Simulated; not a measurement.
# NiHg, HSE06 with spin-orbit coupling: a self-consistent calculation at fixed positions

Program: an electronic-structure code (development build), plane waves with its own PAW datasets. The cell is strained, with displaced atoms. It was generated, and needn't be a real material.

## Input

Lengths are in Å, energies in eV and positions fractional. Keys for the starting density, mixing and convergence are left out.

```yaml
crystal:
  lattice:
    - [2.893123, 0.081479, 0.031652]
    - [0.081479, 3.037543, -0.03133]
    - [0.033295, -0.032957, 3.230164]
  atoms:
    - { symbol: Ni, position: [0.584221, 0.478511, 0.452969], spin: 2, spin_axis: [0.01031, -0.0102, 0.99989] }
    - { symbol: Hg, position: [0.996163, 0.071533, 0.968902] }
kpoints:
  mp_grid: { grid: [4, 4, 3], shift: [0, 0, 0] }
magnetization:
  noncollinear: true
  spin_orbit: true
scf:
  occupations: { method: gaussian, width: 0.1384 }
hamiltonian:
  pseudopotentials: { kind: paw_fr }
  xc: hse06
basis:
  ecutwfc: 420
```

## Result

The hybrid ran on the mesh above. Its free energy and density were then corrected to a 6×6×6 mesh, by adding the change that a PBE run showed between the two meshes.

- Free energy: -19668.5941 eV per cell, -9834.2970 eV per atom (its zero depends on the PAW datasets)
- Valence electrons: 38
- k-points at the start of the run: 48
- Spin: spinor wavefunctions
- Total spin moment of the cell: about (0.0, 0.0, 0.1) μB

Electrons near each atom are the smooth valence density's integral over a sphere (radii in Å: Ni 1.38, Hg 1.40). The spheres may overlap, only waves up to 11 Å⁻¹ are summed, and the values aren't ionic charges. The spin moments are the program's own, under a smooth weight round each atom that overlaps its neighbours', so an atom can show some of a neighbour's spin and they needn't add up to the total.

| Atom | Electrons | Spin moment (x, y, z), μB |
|---|---|---|
| Ni 1 | 17.99 | 0.00, 0.00, 0.12 |
| Hg 2 | 18.96 | 0.00, 0.00, 0.00 |

Long-wave Fourier components of the smooth valence density, as its integral over the cell times exp(-iG·r), in electrons:

| h k l | d, Å | Re | Im |
|---|---|---|---|
| 0 0 1 | 3.229 | -0.59 | -1.57 |
| 0 1 0 | 3.034 | -2.31 | -7.37 |
| 1 0 0 | 2.889 | 0.47 | 7.12 |
| 0 1 -1 | 2.235 | 18.6 | -7.29 |
| 0 1 1 | 2.188 | 18.8 | 2.52 |
| 1 0 1 | 2.177 | 19.5 | -0.71 |
| 1 1 0 | 2.152 | 18.2 | -7.86 |
| 1 0 -1 | 2.130 | 15.9 | -9.62 |
| 1 -1 0 | 2.037 | 15.5 | -3.00 |
| 1 1 1 | 1.792 | -3.34 | -0.52 |
| 1 1 -1 | 1.790 | -2.21 | 2.40 |
| 1 -1 1 | 1.746 | -3.96 | 7.15 |
| 1 -1 -1 | 1.700 | 0.31 | 9.04 |
| 0 0 2 | 1.615 | 11.9 | 6.77 |

This state isn't known to be the ground state.
